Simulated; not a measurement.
# MgN2Be2B2V, r2SCAN: a self-consistent calculation at fixed positions

Program: an electronic-structure code (development build), plane waves with its own PAW datasets. The cell is a stack of two films. It was generated, and needn't be a real material.

## Input

Lengths are in Å, energies in eV and positions fractional. Keys for the starting density, mixing and convergence are left out.

```yaml
crystal:
  lattice:
    - [3.004918, -0.002291, 0.000951]
    - [-0.003917, 5.120092, 0.008672]
    - [0.001483, 0.007908, 4.661994]
  atoms:
    - { symbol: Mg, position: [0.59297, 0.786479, 0.424312] }
    - { symbol: "N", position: [0.545421, 0.061546, 0.081989] }
    - { symbol: "N", position: [0.033041, 0.475709, 0.275173] }
    - { symbol: Be, position: [0.625416, 0.422044, 0.083684] }
    - { symbol: Be, position: [0.117861, 0.169144, 0.262856] }
    - { symbol: B, position: [0.97662, 0.51466, 0.695124] }
    - { symbol: B, position: [0.994343, 0.866454, 0.724496] }
    - { symbol: V, position: [0.537177, 0.223958, 0.746963] }
kpoints:
  mp_grid: { grid: [6, 4, 4], shift: [0.0, 0.5, 0.0] }
magnetization:
  spin_polarized: false
scf:
  occupations: { method: methfessel_paxton, width: 0.0656 }
  lower_state_search: "off"
hamiltonian:
  pseudopotentials: { kind: paw }
  xc: r2scan
basis:
  ecutwfc: 500
```

## Result

- Free energy: -6109.4066 eV per cell, -763.6758 eV per atom (its zero depends on the PAW datasets)
- Energy extrapolated to zero smearing: -6109.4067 eV per cell
- Valence electrons: 43
- k-points at the start of the run: 48
- Spin: not polarised

Electrons near each atom are the smooth valence density's integral over a sphere (radii in Å: Mg 1.40, N 1.02, Be 1.31, B 1.15, V 1.40). The spheres may overlap, only waves up to 11 Å⁻¹ are summed, and the values aren't ionic charges.

| Atom | Electrons |
|---|---|
| Mg 1 | 9.86 |
| N 2 | 5.13 |
| N 3 | 5.09 |
| Be 4 | 3.80 |
| Be 5 | 3.54 |
| B 6 | 3.06 |
| B 7 | 2.79 |
| V 8 | 13.33 |

Long-wave Fourier components of the smooth valence density, as its integral over the cell times exp(-iG·r), in electrons:

| h k l | d, Å | Re | Im |
|---|---|---|---|
| 0 1 0 | 5.120 | 2.13 | -4.56 |
| 0 0 1 | 4.662 | -4.75 | 2.99 |
| 0 1 1 | 3.453 | 10.6 | -6.07 |
| 0 1 -1 | 3.441 | -7.26 | -10.3 |
| 1 0 0 | 3.005 | -11.3 | 6.51 |
| 1 -1 0 | 2.593 | -6.37 | -1.09 |
| 1 1 0 | 2.590 | -9.88 | 4.99 |
| 0 2 0 | 2.560 | -6.84 | 0.22 |
| 1 0 1 | 2.526 | 0.67 | -6.60 |
| 1 0 -1 | 2.525 | 1.88 | 2.08 |
| 0 0 2 | 2.331 | -6.20 | 2.24 |
| 1 -1 -1 | 2.267 | -13.7 | -5.30 |
| 1 1 1 | 2.266 | -5.21 | 10.7 |
| 1 -1 1 | 2.265 | 6.41 | -5.77 |

This state isn't known to be the ground state.
